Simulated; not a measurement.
# Bi2PbTe2Se2, r2SCAN: a self-consistent calculation at fixed positions

Program: an electronic-structure code (development build), plane waves with its own PAW datasets. The cell is a known structure type with other elements put in, then strained and with its atoms displaced. It was generated, and needn't be a real material.

## Input

Lengths are in Å, energies in eV and positions fractional. Keys for the starting density, mixing and convergence are left out.

```yaml
crystal:
  lattice:
    - [2.134454, 3.67843, 0.006779]
    - [-2.243597, 3.741444, 0.036966]
    - [-0.05885, -2.393616, 13.568973]
  atoms:
    - { symbol: Bi, position: [0.592793, 0.57544, 0.736758] }
    - { symbol: Bi, position: [0.404611, 0.443736, 0.254708] }
    - { symbol: Pb, position: [0.984608, 0.983831, 0.992375] }
    - { symbol: Te, position: [0.892133, 0.863109, 0.610454] }
    - { symbol: Te, position: [0.144435, 0.110977, 0.387279] }
    - { symbol: Se, position: [0.307557, 0.289371, 0.87471] }
    - { symbol: Se, position: [0.716532, 0.698712, 0.126985] }
kpoints:
  mp_grid: { grid: [5, 5, 2], shift: [0.0, 0.0, 0.5] }
magnetization:
  spin_polarized: false
scf:
  occupations: { method: fermi_dirac }
  lower_state_search: "off"
hamiltonian:
  pseudopotentials: { kind: paw }
  xc: r2scan
basis:
  ecutwfc: 500
```

## Result

- Free energy: -61691.7481 eV per cell, -8813.1069 eV per atom (its zero depends on the PAW datasets)
- Energy extrapolated to zero smearing: -61691.7465 eV per cell
- Valence electrons: 108
- k-points at the start of the run: 25
- Spin: not polarised

Electrons near each atom are the smooth valence density's integral over a sphere (radii in Å: Bi 1.40, Pb 1.40, Te 1.40, Se 1.40). The spheres may overlap, only waves up to 11 Å⁻¹ are summed, and the values aren't ionic charges.

| Atom | Electrons |
|---|---|
| Bi 1 | 12.68 |
| Bi 2 | 12.65 |
| Pb 3 | 11.89 |
| Te 4 | 14.06 |
| Te 5 | 14.05 |
| Se 6 | 15.04 |
| Se 7 | 15.03 |

Long-wave Fourier components of the smooth valence density, as its integral over the cell times exp(-iG·r), in electrons:

| h k l | d, Å | Re | Im |
|---|---|---|---|
| 0 0 1 | 13.582 | 10.1 | 0.29 |
| 0 0 2 | 6.791 | -9.18 | -0.11 |
| 0 0 3 | 4.527 | 7.02 | 2.27 |
| 0 1 0 | 3.808 | 0.32 | 2.99 |
| 0 1 -1 | 3.740 | -6.09 | -1.32 |
| 1 0 0 | 3.705 | 1.59 | -0.51 |
| 1 1 -1 | 3.689 | 1.47 | 2.21 |
| 1 0 -1 | 3.665 | -2.93 | 1.93 |
| 1 1 0 | 3.656 | -1.78 | 1.99 |
| 0 1 1 | 3.596 | -7.55 | -0.03 |
| 1 0 1 | 3.490 | -10.1 | 2.23 |
| 1 1 -2 | 3.472 | -6.98 | 2.30 |
| 0 1 -2 | 3.434 | -10.8 | -3.60 |
| 0 0 4 | 3.396 | -17.7 | 3.39 |

This state isn't known to be the ground state.
